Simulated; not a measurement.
# CaSb2O6, PBE: a self-consistent calculation at fixed positions

Program: an electronic-structure code (development build), plane waves with its own PAW datasets. The cell is a slab in vacuum. It was generated, and needn't be a real material.

## Input

Lengths are in Å, energies in eV and positions fractional. Keys for the starting density, mixing and convergence are left out.

```yaml
crystal:
  lattice:
    - [5.25655, 0.0, 0.0]
    - [-0.123301, -5.137604, 0.0]
    - [0.0, 0.0, 20.5577167]
  atoms:
    - { symbol: Ca, position: [0.009154, 0.23108, 0.50014861] }
    - { symbol: Sb, position: [0.516042, 0.775594, 0.57464273] }
    - { symbol: Sb, position: [0.512747, 0.733392, 0.43139529] }
    - { symbol: O, position: [0.305029, 0.074903, 0.57764006] }
    - { symbol: O, position: [0.273331, 0.660907, 0.50305782] }
    - { symbol: O, position: [0.287622, 0.057965, 0.41347004] }
    - { symbol: O, position: [0.676015, 0.895286, 0.50354176] }
    - { symbol: O, position: [0.692349, 0.40313, 0.42101233] }
    - { symbol: O, position: [0.733145, 0.43693, 0.58652996] }
kpoints:
  mp_grid: { grid: [4, 4, 1], shift: [0.0, 0.5, 0.0] }
magnetization:
  spin_polarized: false
scf:
  occupations: { method: fermi_dirac }
  lower_state_search: "off"
hamiltonian:
  pseudopotentials: { kind: paw }
  xc: pbe
efield:
  axis: 3
  dipole_correction: true
basis:
  ecutwfc: 420
```

## Result

- Free energy: -18183.6700 eV per cell, -2020.4078 eV per atom (its zero depends on the PAW datasets)
- Energy extrapolated to zero smearing: -18183.6245 eV per cell
- Valence electrons: 76
- k-points at the start of the run: 8
- Spin: not polarised

Electrons near each atom are the smooth valence density's integral over a sphere (radii in Å: Ca 1.40, Sb 1.40, O 0.95). The spheres may overlap, only waves up to 11 Å⁻¹ are summed, and the values aren't ionic charges.

| Atom | Electrons |
|---|---|
| Ca 1 | 8.36 |
| Sb 2 | 13.80 |
| Sb 3 | 13.56 |
| O 4 | 5.57 |
| O 5 | 5.74 |
| O 6 | 5.44 |
| O 7 | 5.95 |
| O 8 | 5.50 |
| O 9 | 5.42 |

Long-wave Fourier components of the smooth valence density, as its integral over the cell times exp(-iG·r), in electrons:

| h k l | d, Å | Re | Im |
|---|---|---|---|
| 0 0 1 | 20.558 | -69.1 | 0.71 |
| 0 0 2 | 10.279 | 50.4 | -1.13 |
| 0 0 3 | 6.853 | -26.0 | 1.10 |
| 1 0 0 | 5.255 | -25.0 | 1.17 |
| 0 0 4 | 5.139 | 2.85 | -0.67 |
| 0 1 0 | 5.138 | 3.42 | 13.8 |
| 1 0 1 | 5.091 | 20.9 | -0.94 |
| 1 0 -1 | 5.091 | 22.6 | -0.90 |
| 0 1 1 | 4.984 | -4.02 | -12.2 |
| 0 1 -1 | 4.984 | -2.52 | -13.2 |
| 1 0 2 | 4.679 | -11.7 | 0.18 |
| 1 0 -2 | 4.679 | -14.1 | 0.32 |
| 0 1 2 | 4.596 | 4.03 | 8.49 |
| 0 1 -2 | 4.596 | 1.68 | 10.8 |

This state isn't known to be the ground state.
